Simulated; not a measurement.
# In2Ge4, PBE: a self-consistent calculation at fixed positions

Program: an electronic-structure code (development build), plane waves with its own PAW datasets. The cell is a known structure type with other elements put in, then strained and with its atoms displaced. It was generated, and needn't be a real material.

## Input

Lengths are in Å, energies in eV and positions fractional. Keys for the starting density, mixing and convergence are left out.

```yaml
crystal:
  lattice:
    - [-0.004315, 2.747765, 4.65108]
    - [0.008694, -2.721447, 4.635676]
    - [4.84138, 2.723144, 0.00996]
  atoms:
    - { symbol: In, position: [0.020536, 0.989062, 0.989264] }
    - { symbol: In, position: [0.238474, 0.254688, 0.502984] }
    - { symbol: Ge, position: [0.679355, 0.326945, 0.660304] }
    - { symbol: Ge, position: [0.3406, 0.668196, 0.338615] }
    - { symbol: Ge, position: [0.568818, 0.929287, 0.849623] }
    - { symbol: Ge, position: [0.903734, 0.591743, 0.170343] }
kpoints:
  mp_grid: { grid: [4, 4, 4], shift: [0.0, 0.0, 0.0] }
magnetization:
  spin_polarized: false
scf:
  occupations: { method: fermi_dirac }
  lower_state_search: "off"
hamiltonian:
  pseudopotentials: { kind: paw }
  xc: pbe
basis:
  ecutwfc: 420
```

## Result

- Free energy: -28373.4138 eV per cell, -4728.9023 eV per atom (its zero depends on the PAW datasets)
- Energy extrapolated to zero smearing: -28373.3573 eV per cell
- Valence electrons: 82
- k-points at the start of the run: 36
- Spin: not polarised

Electrons near each atom are the smooth valence density's integral over a sphere (radii in Å: In 1.40, Ge 1.40). The spheres may overlap, only waves up to 11 Å⁻¹ are summed, and the values aren't ionic charges.

| Atom | Electrons |
|---|---|
| In 1 | 11.50 |
| In 2 | 11.50 |
| Ge 3 | 12.75 |
| Ge 4 | 12.76 |
| Ge 5 | 12.77 |
| Ge 6 | 12.75 |

Long-wave Fourier components of the smooth valence density, as its integral over the cell times exp(-iG·r), in electrons:

| h k l | d, Å | Re | Im |
|---|---|---|---|
| 0 0 1 | 4.848 | 0.01 | 0.05 |
| 1 1 0 | 4.643 | -0.03 | -2.61 |
| 1 0 0 | 4.253 | -1.71 | 1.05 |
| 1 0 1 | 4.241 | -1.60 | -0.98 |
| 0 1 0 | 4.238 | -0.80 | 1.93 |
| 0 1 -1 | 4.222 | -1.42 | -1.32 |
| 1 1 1 | 3.355 | -5.56 | 1.22 |
| 1 1 -1 | 3.352 | -5.06 | -0.89 |
| 1 -1 1 | 2.735 | -0.01 | -4.46 |
| 1 0 -1 | 2.672 | 21.2 | 22.0 |
| 0 1 1 | 2.669 | 27.2 | 25.8 |
| 1 0 2 | 2.663 | 24.1 | -25.6 |
| 0 1 -2 | 2.658 | 25.7 | -24.8 |
| 2 1 0 | 2.603 | -2.01 | -2.59 |

This state isn't known to be the ground state.
